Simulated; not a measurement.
# Cs2Cl6Ni2, r2SCAN: a self-consistent calculation at fixed positions

Program: an electronic-structure code (development build), plane waves with its own PAW datasets. The cell is a known structure type with other elements put in, at an estimated volume. It was generated, and needn't be a real material.

## Input

Lengths are in Å, energies in eV and positions fractional. Keys for the starting density, mixing and convergence are left out.

```yaml
crystal:
  lattice:
    - [7.050734, 0.0, 0.0]
    - [-3.525367, 6.106118, 0.0]
    - [0.0, 0.0, 5.987295]
  atoms:
    - { symbol: Cs, position: [0.3333, 0.6667, 0.75] }
    - { symbol: Cs, position: [0.6666, 0.3333, 0.25] }
    - { symbol: Cl, position: [0.1566, 0.8434, 0.25] }
    - { symbol: Cl, position: [0.3132, 0.1566, 0.75] }
    - { symbol: Cl, position: [0.1566, 0.3132, 0.25] }
    - { symbol: Cl, position: [0.8434, 0.1566, 0.75] }
    - { symbol: Cl, position: [0.6868, 0.8434, 0.25] }
    - { symbol: Cl, position: [0.8434, 0.6868, 0.75] }
    - { symbol: Ni, position: [0.0, 0.0, 0.0] }
    - { symbol: Ni, position: [0.0, 0.0, 0.5] }
kpoints:
  mp_grid: { grid: [3, 3, 3], shift: [0.0, 0.0, 0.5] }
magnetization:
  spin_polarized: false
scf:
  occupations: { method: gaussian, width: 0.1907 }
  lower_state_search: "off"
hamiltonian:
  pseudopotentials: { kind: paw }
  xc: r2scan
basis:
  ecutwfc: 500
```

## Result

- Free energy: -29576.9172 eV per cell, -2957.6917 eV per atom (its zero depends on the PAW datasets)
- Energy extrapolated to zero smearing: -29576.7822 eV per cell
- Valence electrons: 96
- k-points at the start of the run: 8
- Spin: not polarised

Electrons near each atom are the smooth valence density's integral over a sphere (radii in Å: Cs 1.40, Cl 1.28, Ni 1.38). The spheres may overlap, only waves up to 11 Å⁻¹ are summed, and the values aren't ionic charges.

| Atom | Electrons |
|---|---|
| Cs 1 | 6.70 |
| Cs 2 | 6.70 |
| Cl 3 | 6.24 |
| Cl 4 | 6.24 |
| Cl 5 | 6.24 |
| Cl 6 | 6.24 |
| Cl 7 | 6.24 |
| Cl 8 | 6.24 |
| Ni 9 | 17.33 |
| Ni 10 | 17.33 |

Long-wave Fourier components of the smooth valence density, as its integral over the cell times exp(-iG·r), in electrons:

| h k l | d, Å | Re | Im |
|---|---|---|---|
| 0 1 0 | 6.106 | 35.1 | 0.00 |
| 1 0 0 | 6.106 | 35.1 | 0.00 |
| 1 -1 0 | 6.106 | 35.1 | 0.00 |
| 0 1 1 | 4.275 | -1.25 | 0.00 |
| 0 1 -1 | 4.275 | 1.25 | 0.00 |
| 1 0 1 | 4.275 | 1.25 | 0.00 |
| 1 0 -1 | 4.275 | -1.25 | 0.00 |
| 1 -1 1 | 4.275 | -1.25 | 0.00 |
| 1 -1 -1 | 4.275 | 1.25 | 0.00 |
| 1 1 0 | 3.525 | 28.4 | 0.00 |
| 1 -2 0 | 3.525 | 28.4 | 0.00 |
| 2 -1 0 | 3.525 | 28.4 | 0.00 |
| 0 2 0 | 3.053 | 13.5 | 0.00 |
| 2 0 0 | 3.053 | 13.5 | 0.00 |

This state isn't known to be the ground state.
